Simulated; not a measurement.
# AgO2Fe, PBE: a self-consistent calculation at fixed positions

Program: an electronic-structure code (development build), plane waves with its own PAW datasets. The cell is strained, with displaced atoms. It was generated, and needn't be a real material.

## Input

Lengths are in Å, energies in eV and positions fractional. Keys for the starting density, mixing and convergence are left out.

```yaml
crystal:
  lattice:
    - [2.960346, 0.001111, 0.033323]
    - [-1.479211, 2.574131, -0.017252]
    - [-1.411908, 0.856279, 5.978826]
  atoms:
    - { symbol: Ag, position: [0.977975, 0.983474, 0.982551] }
    - { symbol: O, position: [0.112981, 0.894119, 0.333824] }
    - { symbol: O, position: [0.872522, 0.095079, 0.665576] }
    - { symbol: Fe, position: [0.516408, 0.513463, 0.490453] }
kpoints:
  mp_grid: { grid: [7, 7, 3], shift: [0.5, 0.0, 0.0] }
magnetization:
  spin_polarized: false
scf:
  occupations: { method: fermi_dirac }
  lower_state_search: "off"
hamiltonian:
  pseudopotentials: { kind: paw }
  xc: pbe
basis:
  ecutwfc: 420
```

## Result

- Free energy: -13203.7178 eV per cell, -3300.9295 eV per atom (its zero depends on the PAW datasets)
- Energy extrapolated to zero smearing: -13203.6277 eV per cell
- Valence electrons: 47
- k-points at the start of the run: 74
- Spin: not polarised

Electrons near each atom are the smooth valence density's integral over a sphere (radii in Å: Ag 1.40, O 0.95, Fe 1.40). The spheres may overlap, only waves up to 11 Å⁻¹ are summed, and the values aren't ionic charges.

| Atom | Electrons |
|---|---|
| Ag 1 | 18.34 |
| O 2 | 5.68 |
| O 3 | 5.72 |
| Fe 4 | 16.44 |

Long-wave Fourier components of the smooth valence density, as its integral over the cell times exp(-iG·r), in electrons:

| h k l | d, Å | Re | Im |
|---|---|---|---|
| 0 0 1 | 5.995 | -3.22 | 0.98 |
| 0 0 2 | 2.997 | 19.2 | 4.09 |
| 0 1 0 | 2.549 | 7.00 | 2.22 |
| 1 0 0 | 2.548 | 6.35 | 2.83 |
| 1 -1 -1 | 2.533 | 6.58 | 0.04 |
| 1 -1 0 | 2.480 | 22.2 | 0.20 |
| 0 1 1 | 2.475 | 21.3 | 2.05 |
| 1 0 -1 | 2.456 | 22.2 | -1.25 |
| 1 0 1 | 2.248 | 12.1 | 1.65 |
| 0 1 -1 | 2.235 | 12.5 | -1.61 |
| 1 -1 -2 | 2.209 | 12.0 | -3.08 |
| 1 -1 1 | 2.108 | -5.95 | 0.84 |
| 0 1 2 | 2.093 | -6.08 | 2.30 |
| 1 0 -2 | 2.071 | -5.68 | 0.97 |

This state isn't known to be the ground state.
